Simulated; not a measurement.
# Ru4AlNb2, PBE: a self-consistent calculation at fixed positions

Program: an electronic-structure code (development build), plane waves with its own PAW datasets. The cell is a crystal's, with a point defect. It was generated, and needn't be a real material.

## Input

Lengths are in Å, energies in eV and positions fractional. Keys for the starting density, mixing and convergence are left out.

```yaml
crystal:
  lattice:
    - [-3.023387, 6.126283, 3.019036]
    - [3.149414, 0.030986, 3.083092]
    - [3.16804, 3.129287, 0.012361]
  atoms:
    - { symbol: Ru, position: [0.133672, 0.3941, 0.241329] }
    - { symbol: Ru, position: [0.636173, 0.892543, 0.2361] }
    - { symbol: Ru, position: [0.367602, 0.123162, 0.767884] }
    - { symbol: Ru, position: [0.873246, 0.62557, 0.769712] }
    - { symbol: Al, position: [0.98998, 0.993046, 0.997368] }
    - { symbol: Nb, position: [0.249921, 0.784029, 0.480314] }
    - { symbol: Nb, position: [0.759406, 0.250892, 0.498936] }
kpoints:
  mp_grid: { grid: [3, 5, 5], shift: [0.5, 0.0, 0.0] }
magnetization:
  spin_polarized: false
scf:
  occupations: { method: fermi_dirac }
  lower_state_search: "off"
hamiltonian:
  pseudopotentials: { kind: paw }
  xc: pbe
basis:
  ecutwfc: 420
```

## Result

- Free energy: -33157.3728 eV per cell, -4736.7675 eV per atom (its zero depends on the PAW datasets)
- Energy extrapolated to zero smearing: -33157.2876 eV per cell
- Valence electrons: 93
- k-points at the start of the run: 38
- Spin: not polarised

Electrons near each atom are the smooth valence density's integral over a sphere (radii in Å: Ru 1.40, Al 1.40, Nb 1.40). The spheres may overlap, only waves up to 11 Å⁻¹ are summed, and the values aren't ionic charges.

| Atom | Electrons |
|---|---|
| Ru 1 | 15.28 |
| Ru 2 | 15.16 |
| Ru 3 | 15.13 |
| Ru 4 | 15.31 |
| Al 5 | 2.54 |
| Nb 6 | 11.53 |
| Nb 7 | 11.53 |

Long-wave Fourier components of the smooth valence density, as its integral over the cell times exp(-iG·r), in electrons:

| h k l | d, Å | Re | Im |
|---|---|---|---|
| 1 0 0 | 7.029 | 3.44 | -0.07 |
| 0 1 1 | 3.799 | 0.42 | 0.69 |
| 1 0 1 | 3.754 | -0.21 | 0.52 |
| 0 1 0 | 3.714 | 2.75 | 0.09 |
| 1 1 1 | 3.610 | -14.6 | 1.28 |
| 0 0 1 | 3.591 | -10.8 | -1.13 |
| 1 -1 0 | 3.563 | -15.4 | -1.28 |
| 2 0 0 | 3.514 | -18.8 | 1.17 |
| 1 -1 -1 | 3.126 | -25.1 | -2.30 |
| 2 0 1 | 3.088 | -25.1 | 2.49 |
| 1 1 0 | 3.061 | -24.8 | 0.98 |
| 1 0 -1 | 2.833 | 0.18 | 0.18 |
| 2 1 1 | 2.832 | -0.60 | -0.55 |
| 2 -1 0 | 2.823 | -2.45 | -0.18 |

This state isn't known to be the ground state.
